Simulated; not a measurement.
# PIn, a composed functional: a self-consistent calculation at fixed positions

Program: an electronic-structure code (development build), plane waves with its own PAW datasets. The cell matches entry 9008852 of the Crystallography Open Database, at 0.962 times its volume per atom.

## Input

Lengths are in Å, energies in eV and positions fractional. Keys for the starting density, mixing and convergence are left out.

```yaml
crystal:
  lattice:
    - [0.0, 2.896558, 2.896558]
    - [2.896558, 0.0, 2.896558]
    - [2.896558, 2.896558, 0.0]
  atoms:
    - { symbol: P, position: [0.25, 0.25, 0.25] }
    - { symbol: In, position: [0.0, 0.0, 0.0] }
kpoints:
  mp_grid: { grid: [3, 3, 3], shift: [0, 0, 0] }
magnetization:
  spin_polarized: false
scf:
  occupations: { method: fermi_dirac, width: 0.0912 }
hamiltonian:
  pseudopotentials: { kind: paw }
  xc: { exchange: pbe, correlation: pbe, exx: { coeff: 0.226 } }
basis:
  ecutwfc: 420
```

## Result

The hybrid ran on the mesh above. Its free energy and density were then corrected to a 5×5×5 mesh, by adding the change that a PBE run showed between the two meshes.

- Free energy: -6357.5710 eV per cell, -3178.7855 eV per atom (its zero depends on the PAW datasets)
- Valence electrons: 18
- k-points at the start of the run: 4
- Spin: not polarised

Electrons near each atom are the smooth valence density's integral over a sphere (radii in Å: P 1.39, In 1.40). The spheres may overlap, only waves up to 11 Å⁻¹ are summed, and the values aren't ionic charges.

| Atom | Electrons |
|---|---|
| P 1 | 4.68 |
| In 2 | 11.62 |

Long-wave Fourier components of the smooth valence density, as its integral over the cell times exp(-iG·r), in electrons:

| h k l | d, Å | Re | Im |
|---|---|---|---|
| 0 0 1 | 3.345 | 8.24 | -2.28 |
| 0 1 0 | 3.345 | 8.24 | -2.28 |
| 1 0 0 | 3.345 | 8.24 | -2.28 |
| 1 1 1 | 3.345 | 8.24 | 2.28 |
| 0 1 1 | 2.897 | 5.66 | 0.00 |
| 1 0 1 | 2.897 | 5.66 | 0.00 |
| 1 1 0 | 2.897 | 5.66 | 0.00 |
| 0 1 -1 | 2.048 | 5.29 | 0.00 |
| 1 0 -1 | 2.048 | 5.29 | 0.00 |
| 1 1 2 | 2.048 | 5.29 | 0.00 |
| 1 -1 0 | 2.048 | 5.29 | 0.00 |
| 1 2 1 | 2.048 | 5.29 | 0.00 |
| 2 1 1 | 2.048 | 5.29 | 0.00 |
| 0 1 2 | 1.747 | 3.80 | -0.06 |

This state isn't known to be the ground state.
